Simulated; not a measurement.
# GeBaP2O8, PBE: a self-consistent calculation at fixed positions

Program: an electronic-structure code (development build), plane waves with its own PAW datasets. The cell is a slab in vacuum. It was generated, and needn't be a real material.

## Input

Lengths are in Å, energies in eV and positions fractional. Keys for the starting density, mixing and convergence are left out.

```yaml
crystal:
  lattice:
    - [7.546931, 0.0, 0.0]
    - [0.229573, 4.672208, 0.0]
    - [0.0, 0.0, 12.437332]
  atoms:
    - { symbol: Ge, position: [0.020735, 0.37025, 0.303086] }
    - { symbol: Ba, position: [0.520379, 0.367353, 0.301062] }
    - { symbol: P, position: [0.817098, 0.477127, 0.088656] }
    - { symbol: P, position: [0.216571, 0.849121, 0.176119] }
    - { symbol: O, position: [0.956273, 0.2798, 0.038895] }
    - { symbol: O, position: [0.058785, 0.037265, 0.224379] }
    - { symbol: O, position: [0.618865, 0.403619, 0.066807] }
    - { symbol: O, position: [0.398653, 0.921596, 0.192875] }
    - { symbol: O, position: [0.833179, 0.775663, 0.03818] }
    - { symbol: O, position: [0.179916, 0.835957, 0.04999] }
    - { symbol: O, position: [0.18328, 0.553767, 0.22744] }
    - { symbol: O, position: [0.849182, 0.493263, 0.210363] }
kpoints:
  mp_grid: { grid: [3, 4, 1], shift: [0.0, 0.5, 0.0] }
magnetization:
  spin_polarized: false
scf:
  occupations: { method: fermi_dirac }
  lower_state_search: "off"
hamiltonian:
  pseudopotentials: { kind: paw }
  xc: pbe
basis:
  ecutwfc: 420
```

## Result

- Free energy: -16293.7017 eV per cell, -1357.8085 eV per atom (its zero depends on the PAW datasets)
- Energy extrapolated to zero smearing: -16293.5822 eV per cell
- Valence electrons: 82
- k-points at the start of the run: 6
- Spin: not polarised

Electrons near each atom are the smooth valence density's integral over a sphere (radii in Å: Ge 1.40, Ba 1.40, P 1.39, O 0.95). The spheres may overlap, only waves up to 11 Å⁻¹ are summed, and the values aren't ionic charges.

| Atom | Electrons |
|---|---|
| Ge 1 | 13.94 |
| Ba 2 | 7.30 |
| P 3 | 9.81 |
| P 4 | 9.80 |
| O 5 | 5.74 |
| O 6 | 5.91 |
| O 7 | 5.68 |
| O 8 | 5.94 |
| O 9 | 5.64 |
| O 10 | 5.62 |
| O 11 | 5.98 |
| O 12 | 5.99 |

Long-wave Fourier components of the smooth valence density, as its integral over the cell times exp(-iG·r), in electrons:

| h k l | d, Å | Re | Im |
|---|---|---|---|
| 0 0 1 | 12.437 | 27.1 | -57.9 |
| 1 0 0 | 7.538 | 20.8 | -1.86 |
| 1 0 1 | 6.446 | 0.02 | -8.54 |
| 1 0 -1 | 6.446 | 13.0 | 19.1 |
| 0 0 2 | 6.219 | -17.8 | -16.8 |
| 1 0 2 | 4.797 | -2.74 | 11.9 |
| 1 0 -2 | 4.797 | -5.39 | 13.3 |
| 0 1 0 | 4.672 | -15.4 | -6.53 |
| 0 1 1 | 4.374 | -5.93 | 19.7 |
| 0 1 -1 | 4.374 | 8.35 | -5.40 |
| 0 0 3 | 4.146 | 10.8 | 6.69 |
| 1 1 0 | 4.061 | 2.56 | -17.1 |
| 1 -1 0 | 3.887 | -12.3 | -7.20 |
| 1 1 1 | 3.861 | -5.57 | -5.43 |

This state isn't known to be the ground state.
